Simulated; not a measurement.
# Se8Yb4, PBE +U: a self-consistent calculation at fixed positions

Program: an electronic-structure code (development build), plane waves with its own PAW datasets. The cell is a known structure type with other elements put in, at an estimated volume. It was generated, and needn't be a real material.

## Input

Lengths are in Å, energies in eV and positions fractional. Keys for the starting density, mixing and convergence are left out.

```yaml
crystal:
  lattice:
    - [0.0, 4.06115263, 4.06115263]
    - [8.12230527, 0.0, 8.12230527]
    - [4.06115263, 4.06115263, 0.0]
  atoms:
    - { symbol: Se, position: [0.625, 0.3125, 0.625] }
    - { symbol: Se, position: [0.625, 0.8125, 0.625] }
    - { symbol: Se, position: [0.125, 0.3125, 0.625] }
    - { symbol: Se, position: [0.125, 0.8125, 0.625] }
    - { symbol: Se, position: [0.625, 0.3125, 0.125] }
    - { symbol: Se, position: [0.625, 0.8125, 0.125] }
    - { symbol: Se, position: [0.625, 0.0625, 0.625] }
    - { symbol: Se, position: [0.625, 0.5625, 0.625] }
    - { symbol: Yb, position: [0.0, 0.0, 0.0] }
    - { symbol: Yb, position: [0.0, 0.5, 0.0] }
    - { symbol: Yb, position: [0.25, 0.125, 0.25] }
    - { symbol: Yb, position: [0.25, 0.625, 0.25] }
kpoints:
  mp_grid: { grid: [4, 2, 4], shift: [0.0, 0.5, 0.0] }
magnetization:
  spin_polarized: true
scf:
  occupations: { method: fermi_dirac, width: 0.0384 }
hamiltonian:
  pseudopotentials: { kind: paw }
  xc: pbe
  hubbard:
    projectors: all-electron-ortho-atomic
    sites: [{ species: Yb, l: f, u: 5.84, j: 0.58 }]
basis:
  ecutwfc: 420
```

## Result

- Free energy: -98935.1860 eV per cell, -8244.5988 eV per atom (its zero depends on the PAW datasets)
- Energy extrapolated to zero smearing: -98935.1613 eV per cell
- Valence electrons: 224
- k-points at the start of the run: 16 (the crystal's symmetry wasn't imposed)
- Spin: collinear, with every site's spin moment under 0.01 μB

Electrons near each atom are the smooth valence density's integral over a sphere (radii in Å: Se 1.40, Yb 1.40). The spheres may overlap, only waves up to 11 Å⁻¹ are summed, and the values aren't ionic charges.

| Atom | Electrons |
|---|---|
| Se 1 | 14.89 |
| Se 2 | 14.89 |
| Se 3 | 14.89 |
| Se 4 | 14.89 |
| Se 5 | 14.89 |
| Se 6 | 14.89 |
| Se 7 | 14.86 |
| Se 8 | 14.86 |
| Yb 9 | 22.02 |
| Yb 10 | 22.02 |
| Yb 11 | 22.02 |
| Yb 12 | 22.02 |

Long-wave Fourier components of the smooth valence density, as its integral over the cell times exp(-iG·r), in electrons:

| h k l | d, Å | Re | Im |
|---|---|---|---|
| 0 2 0 | 4.689 | 1.92 | -1.92 |
| 1 2 1 | 4.689 | 2.04 | 2.04 |
| 0 0 1 | 4.689 | 2.04 | -2.04 |
| 1 0 0 | 4.689 | 2.04 | -2.04 |
| 0 2 1 | 4.061 | 0.00 | -0.09 |
| 1 2 0 | 4.061 | 0.00 | -0.09 |
| 1 0 1 | 4.061 | 0.00 | 0.09 |
| 1 4 1 | 2.872 | 64.1 | 0.00 |
| 0 2 -1 | 2.872 | 64.1 | 0.00 |
| 1 -2 0 | 2.872 | 64.1 | 0.00 |
| 1 0 -1 | 2.872 | 64.1 | 0.00 |
| 1 2 2 | 2.872 | 64.1 | 0.00 |
| 2 2 1 | 2.872 | 64.1 | 0.00 |
| 0 4 1 | 2.449 | 55.6 | 55.6 |

This state isn't known to be the ground state.
